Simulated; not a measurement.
# Te4O8, PBE: a self-consistent calculation at fixed positions

Program: an electronic-structure code (development build), plane waves with its own PAW datasets. The cell is strained, with displaced atoms. It was generated, and needn't be a real material.

## Input

Lengths are in Å, energies in eV and positions fractional. Keys for the starting density, mixing and convergence are left out.

```yaml
crystal:
  lattice:
    - [4.812135, 0.003937, 0.010921]
    - [0.003937, 4.774037, 0.029055]
    - [0.01729, 0.045997, 7.618854]
  atoms:
    - { symbol: Te, position: [0.068997, 0.985693, 0.992432] }
    - { symbol: Te, position: [0.464194, 0.50395, 0.282061] }
    - { symbol: Te, position: [0.005051, 0.978196, 0.511209] }
    - { symbol: Te, position: [0.512228, 0.507926, 0.73828] }
    - { symbol: O, position: [0.12324, 0.229223, 0.179572] }
    - { symbol: O, position: [0.231988, 0.640282, 0.446656] }
    - { symbol: O, position: [0.840573, 0.707318, 0.679607] }
    - { symbol: O, position: [0.772217, 0.380773, 0.948885] }
    - { symbol: O, position: [0.621287, 0.228358, 0.541253] }
    - { symbol: O, position: [0.709863, 0.828259, 0.313378] }
    - { symbol: O, position: [0.382276, 0.728841, 0.071536] }
    - { symbol: O, position: [0.312212, 0.123181, 0.82967] }
kpoints:
  mp_grid: { grid: [4, 4, 3], shift: [0.0, 0.0, 0.5] }
magnetization:
  spin_polarized: false
scf:
  occupations: { method: fermi_dirac }
  lower_state_search: "off"
hamiltonian:
  pseudopotentials: { kind: paw }
  xc: pbe
basis:
  ecutwfc: 420
```

## Result

- Free energy: -32448.2095 eV per cell, -2704.0175 eV per atom (its zero depends on the PAW datasets)
- Energy extrapolated to zero smearing: -32448.2091 eV per cell
- Valence electrons: 112
- k-points at the start of the run: 26
- Spin: not polarised

Electrons near each atom are the smooth valence density's integral over a sphere (radii in Å: Te 1.40, O 0.95). The spheres may overlap, only waves up to 11 Å⁻¹ are summed, and the values aren't ionic charges.

| Atom | Electrons |
|---|---|
| Te 1 | 14.66 |
| Te 2 | 14.65 |
| Te 3 | 14.06 |
| Te 4 | 14.22 |
| O 5 | 5.72 |
| O 6 | 5.87 |
| O 7 | 5.80 |
| O 8 | 5.52 |
| O 9 | 5.62 |
| O 10 | 5.65 |
| O 11 | 5.73 |
| O 12 | 5.78 |

Long-wave Fourier components of the smooth valence density, as its integral over the cell times exp(-iG·r), in electrons:

| h k l | d, Å | Re | Im |
|---|---|---|---|
| 0 0 1 | 7.618 | -3.52 | 0.52 |
| 1 0 0 | 4.812 | -4.01 | -6.12 |
| 0 1 0 | 4.774 | -1.85 | 4.92 |
| 1 0 1 | 4.077 | -4.74 | -8.11 |
| 0 1 1 | 4.067 | 6.73 | -5.29 |
| 1 0 -1 | 4.060 | 9.43 | -8.61 |
| 0 1 -1 | 4.023 | -0.58 | -6.50 |
| 0 0 2 | 3.809 | 3.71 | 1.96 |
| 1 1 0 | 3.392 | 35.3 | -4.38 |
| 1 -1 0 | 3.386 | 36.5 | -5.82 |
| 1 1 1 | 3.112 | -1.30 | -21.3 |
| 1 -1 -1 | 3.101 | -21.4 | -2.84 |
| 1 -1 1 | 3.088 | 16.4 | -3.37 |
| 1 1 -1 | 3.085 | -3.72 | -19.7 |

This state isn't known to be the ground state.
